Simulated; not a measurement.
# Mg3Tm3Ga3, a composed functional: a self-consistent calculation at fixed positions

Program: an electronic-structure code (development build), plane waves with its own PAW datasets. The cell matches entry 7222783 of the Crystallography Open Database, at 1.024 times its volume per atom.

## Input

Lengths are in Å, energies in eV and positions fractional. Keys for the starting density, mixing and convergence are left out.

```yaml
crystal:
  lattice:
    - [7.24189228, 0.0, 0.0]
    - [-3.62094614, 6.27166014, 0.0]
    - [0.0, 0.0, 4.41367381]
  atoms:
    - { symbol: Mg, position: [0.2433, 0.0, 0.5] }
    - { symbol: Mg, position: [0.7567, 0.7567, 0.5] }
    - { symbol: Mg, position: [0.0, 0.2433, 0.5] }
    - { symbol: Tm, position: [0.57157, 0.0, 0.0] }
    - { symbol: Tm, position: [0.42843, 0.42843, 0.0] }
    - { symbol: Tm, position: [0.0, 0.57157, 0.0] }
    - { symbol: Ga, position: [0.6667, 0.3333, 0.5] }
    - { symbol: Ga, position: [0.3333, 0.6667, 0.5] }
    - { symbol: Ga, position: [0.0, 0.0, 0.0] }
kpoints:
  mp_grid: { grid: [3, 3, 4], shift: [0.0, 0.0, 0.5] }
magnetization:
  spin_polarized: false
scf:
  occupations: { method: fermi_dirac }
  lower_state_search: "off"
hamiltonian:
  pseudopotentials: { kind: paw }
  xc: { exchange: { slater: 0.44, pbe: 0.56 }, correlation: pbe }
basis:
  ecutwfc: 420
```

## Result

- Free energy: -55258.6787 eV per cell, -6139.8532 eV per atom (its zero depends on the PAW datasets)
- Energy extrapolated to zero smearing: -55258.0657 eV per cell
- Valence electrons: 138
- k-points at the start of the run: 8
- Spin: not polarised

Electrons near each atom are the smooth valence density's integral over a sphere (radii in Å: Mg 1.40, Tm 1.40, Ga 1.40). The spheres may overlap, only waves up to 11 Å⁻¹ are summed, and the values aren't ionic charges.

| Atom | Electrons |
|---|---|
| Mg 1 | 9.00 |
| Mg 2 | 8.99 |
| Mg 3 | 9.00 |
| Tm 4 | 20.85 |
| Tm 5 | 20.85 |
| Tm 6 | 20.85 |
| Ga 7 | 12.09 |
| Ga 8 | 12.09 |
| Ga 9 | 12.07 |

Long-wave Fourier components of the smooth valence density, as its integral over the cell times exp(-iG·r), in electrons:

| h k l | d, Å | Re | Im |
|---|---|---|---|
| 1 -1 0 | 6.272 | -6.82 | 0.00 |
| 1 0 0 | 6.272 | -6.80 | 0.00 |
| 0 1 0 | 6.272 | -6.80 | 0.00 |
| 0 0 1 | 4.414 | 20.8 | 0.00 |
| 2 -1 0 | 3.621 | 2.68 | -13.9 |
| 1 -2 0 | 3.621 | 2.68 | 13.9 |
| 1 1 0 | 3.621 | 2.68 | 13.9 |
| 1 -1 1 | 3.610 | -2.18 | 0.00 |
| 1 -1 -1 | 3.610 | -2.18 | 0.00 |
| 1 0 1 | 3.610 | -2.19 | 0.00 |
| 1 0 -1 | 3.610 | -2.19 | 0.00 |
| 0 1 1 | 3.610 | -2.19 | 0.00 |
| 0 1 -1 | 3.610 | -2.19 | 0.00 |
| 2 -2 0 | 3.136 | 29.0 | 0.00 |

This state isn't known to be the ground state.
